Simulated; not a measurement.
# O4Os, PBE: a self-consistent calculation at fixed positions

Program: an electronic-structure code (development build), plane waves with its own PAW datasets. The cell is strained, with displaced atoms. It was generated, and needn't be a real material.

## Input

Lengths are in Å, energies in eV and positions fractional. Keys for the starting density, mixing and convergence are left out.

```yaml
crystal:
  lattice:
    - [0.089349, 4.578163, -0.036587]
    - [4.215919, -2.203488, 0.030708]
    - [2.175007, 0.077916, -4.063014]
  atoms:
    - { symbol: O, position: [0.338476, 0.270991, 0.069503] }
    - { symbol: O, position: [0.076738, 0.74131, 0.92886] }
    - { symbol: O, position: [0.902674, 0.216979, 0.685558] }
    - { symbol: O, position: [0.673096, 0.782167, 0.319016] }
    - { symbol: Os, position: [0.993253, 0.002934, 0.998234] }
kpoints:
  mp_grid: { grid: [5, 5, 5], shift: [0.0, 0.0, 0.5] }
magnetization:
  spin_polarized: false
scf:
  occupations: { method: fermi_dirac }
  lower_state_search: "off"
hamiltonian:
  pseudopotentials: { kind: paw }
  xc: pbe
basis:
  ecutwfc: 420
```

## Result

- Free energy: -13648.1905 eV per cell, -2729.6381 eV per atom (its zero depends on the PAW datasets)
- Energy extrapolated to zero smearing: -13648.1905 eV per cell
- Valence electrons: 40
- k-points at the start of the run: 63
- Spin: not polarised

Electrons near each atom are the smooth valence density's integral over a sphere (radii in Å: O 0.95, Os 1.40). The spheres may overlap, only waves up to 11 Å⁻¹ are summed, and the values aren't ionic charges.

| Atom | Electrons |
|---|---|
| O 1 | 5.78 |
| O 2 | 5.94 |
| O 3 | 5.95 |
| O 4 | 5.85 |
| Os 5 | 18.37 |

Long-wave Fourier components of the smooth valence density, as its integral over the cell times exp(-iG·r), in electrons:

| h k l | d, Å | Re | Im |
|---|---|---|---|
| 0 0 1 | 4.069 | 16.1 | 0.21 |
| 1 0 0 | 3.957 | 14.4 | 1.19 |
| 1 -1 0 | 3.862 | 14.6 | 2.06 |
| 0 1 1 | 3.785 | 13.5 | -0.03 |
| 0 1 0 | 3.761 | 11.6 | -0.16 |
| 1 0 1 | 3.300 | 10.9 | 0.46 |
| 1 -1 -1 | 3.185 | 10.4 | -0.03 |
| 1 -1 1 | 2.530 | 7.75 | -13.0 |
| 1 0 -1 | 2.526 | 7.58 | -13.7 |
| 1 1 1 | 2.434 | 7.08 | 14.8 |
| 1 -2 -1 | 2.345 | 5.88 | 14.3 |
| 0 1 2 | 2.296 | -5.46 | 0.36 |
| 2 -1 0 | 2.288 | -5.72 | 0.09 |
| 0 1 -1 | 2.280 | 1.90 | -0.39 |

This state isn't known to be the ground state.
